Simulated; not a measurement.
# Sr2Co3S2O2, r2SCAN +U: a self-consistent calculation at fixed positions

Program: an electronic-structure code (development build), plane waves with its own PAW datasets. The cell is a known structure type with other elements put in, at an estimated volume. It was generated, and needn't be a real material.

## Input

Lengths are in Å, energies in eV and positions fractional. Keys for the starting density, mixing and convergence are left out.

```yaml
crystal:
  lattice:
    - [0.0, 3.8914471, 0.0]
    - [3.8914471, 0.0, 0.0]
    - [1.94572305, 1.94572305, -9.04240235]
  atoms:
    - { symbol: Sr, position: [0.5921, 0.5921, 0.8158] }
    - { symbol: Sr, position: [0.4079, 0.4079, 0.1842] }
    - { symbol: Co, position: [0.0, 0.0, 0.0] }
    - { symbol: S, position: [0.171, 0.171, 0.658] }
    - { symbol: S, position: [0.829, 0.829, 0.342] }
    - { symbol: Co, position: [0.25, 0.75, 0.5] }
    - { symbol: Co, position: [0.75, 0.25, 0.5] }
    - { symbol: O, position: [0.0, 0.5, 0.0] }
    - { symbol: O, position: [0.5, 0.0, 0.0] }
kpoints:
  mp_grid: { grid: [5, 5, 2], shift: [0.5, 0.5, 0.5] }
magnetization:
  spin_polarized: false
scf:
  occupations: { method: gaussian, width: 0.0101 }
  lower_state_search: "off"
hamiltonian:
  pseudopotentials: { kind: paw }
  xc: r2scan
  hubbard:
    projectors: all-electron-ortho-atomic
    sites: [{ species: Co, l: d, u_eff: 1.06 }]
basis:
  ecutwfc: 500
```

## Result

- Free energy: -25457.2188 eV per cell, -2828.5799 eV per atom (its zero depends on the PAW datasets)
- Energy extrapolated to zero smearing: -25457.2187 eV per cell
- Valence electrons: 95
- k-points at the start of the run: 15
- Spin: not polarised

Electrons near each atom are the smooth valence density's integral over a sphere (radii in Å: Sr 1.40, Co 1.39, S 1.32, O 0.95). The spheres may overlap, only waves up to 11 Å⁻¹ are summed, and the values aren't ionic charges.

| Atom | Electrons |
|---|---|
| Sr 1 | 8.10 |
| Sr 2 | 8.10 |
| Co 3 | 17.07 |
| S 4 | 5.42 |
| S 5 | 5.42 |
| Co 6 | 16.60 |
| Co 7 | 16.60 |
| O 8 | 5.75 |
| O 9 | 5.75 |

Eigenvalues of the Hubbard occupation matrices (for one spin):

- Co 3 3d: 0.26 0.57 0.98 0.99 0.99
- Co 6 3d: 0.62 0.78 0.84 0.84 0.92
- Co 7 3d: 0.62 0.78 0.84 0.84 0.92

Long-wave Fourier components of the smooth valence density, as its integral over the cell times exp(-iG·r), in electrons:

| h k l | d, Å | Re | Im |
|---|---|---|---|
| 0 0 1 | 9.042 | -3.42 | 0.00 |
| 0 0 2 | 4.521 | 42.4 | 0.00 |
| 0 1 0 | 3.804 | 7.34 | 0.00 |
| 0 1 1 | 3.804 | 7.34 | 0.00 |
| 1 0 0 | 3.804 | 7.34 | 0.00 |
| 1 0 1 | 3.804 | 7.34 | 0.00 |
| 0 1 -1 | 3.269 | 8.77 | 0.00 |
| 1 0 -1 | 3.269 | 8.77 | 0.00 |
| 0 1 2 | 3.269 | 8.77 | 0.00 |
| 1 0 2 | 3.269 | 8.77 | 0.00 |
| 0 0 3 | 3.014 | -7.28 | 0.00 |
| 1 1 1 | 2.752 | -7.92 | 0.00 |
| 1 -1 0 | 2.752 | -7.92 | 0.00 |
| 0 1 3 | 2.649 | 21.7 | 0.00 |

This state isn't known to be the ground state.
